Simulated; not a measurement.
# Cl2Tl2, r2SCAN: a self-consistent calculation at fixed positions

Program: an electronic-structure code (development build), plane waves with its own PAW datasets. The cell is a known structure type with other elements put in, at an estimated volume. It was generated, and needn't be a real material.

## Input

Lengths are in Å, energies in eV and positions fractional. Keys for the starting density, mixing and convergence are left out.

```yaml
crystal:
  lattice:
    - [4.815884, 0.0, 0.0]
    - [0.0, 4.815884, 0.0]
    - [0.0, 0.0, 4.179005]
  atoms:
    - { symbol: Cl, position: [0.0, 0.0, 0.0] }
    - { symbol: Tl, position: [0.0, 0.5, 0.5] }
    - { symbol: Tl, position: [0.5, 0.0, 0.5] }
    - { symbol: Cl, position: [0.5, 0.5, 0.0] }
kpoints:
  mp_grid: { grid: [4, 4, 4], shift: [0.0, 0.0, 0.5] }
magnetization:
  spin_polarized: false
scf:
  occupations: { method: fermi_dirac }
  lower_state_search: "off"
hamiltonian:
  pseudopotentials: { kind: paw }
  xc: r2scan
basis:
  ecutwfc: 500
```

## Result

- Free energy: -25088.3826 eV per cell, -6272.0956 eV per atom (its zero depends on the PAW datasets)
- Energy extrapolated to zero smearing: -25088.3826 eV per cell
- Valence electrons: 40
- k-points at the start of the run: 12
- Spin: not polarised

Electrons near each atom are the smooth valence density's integral over a sphere (radii in Å: Cl 1.28, Tl 1.40). The spheres may overlap, only waves up to 11 Å⁻¹ are summed, and the values aren't ionic charges.

| Atom | Electrons |
|---|---|
| Cl 1 | 6.23 |
| Tl 2 | 11.17 |
| Tl 3 | 11.17 |
| Cl 4 | 6.23 |

Long-wave Fourier components of the smooth valence density, as the integral over the cell of the density times exp(-iG·r), in electrons:

| h k l | d, Å | Re | Im |
|---|---|---|---|
| 0 0 1 | 4.179 | -8.08 | 0.00 |
| 1 1 0 | 3.405 | -7.31 | 0.00 |
| 1 -1 0 | 3.405 | -7.31 | 0.00 |
| 1 1 1 | 2.640 | 17.7 | 0.00 |
| 1 1 -1 | 2.640 | 17.7 | 0.00 |
| 1 -1 1 | 2.640 | 17.7 | 0.00 |
| 1 -1 -1 | 2.640 | 17.7 | 0.00 |
| 0 2 0 | 2.408 | 15.3 | 0.00 |
| 2 0 0 | 2.408 | 15.3 | 0.00 |
| 0 0 2 | 2.090 | 11.6 | 0.00 |
| 0 2 1 | 2.086 | -5.26 | 0.00 |
| 0 2 -1 | 2.086 | -5.26 | 0.00 |
| 2 0 1 | 2.086 | -5.26 | 0.00 |
| 2 0 -1 | 2.086 | -5.26 | 0.00 |

This state isn't known to be the ground state.
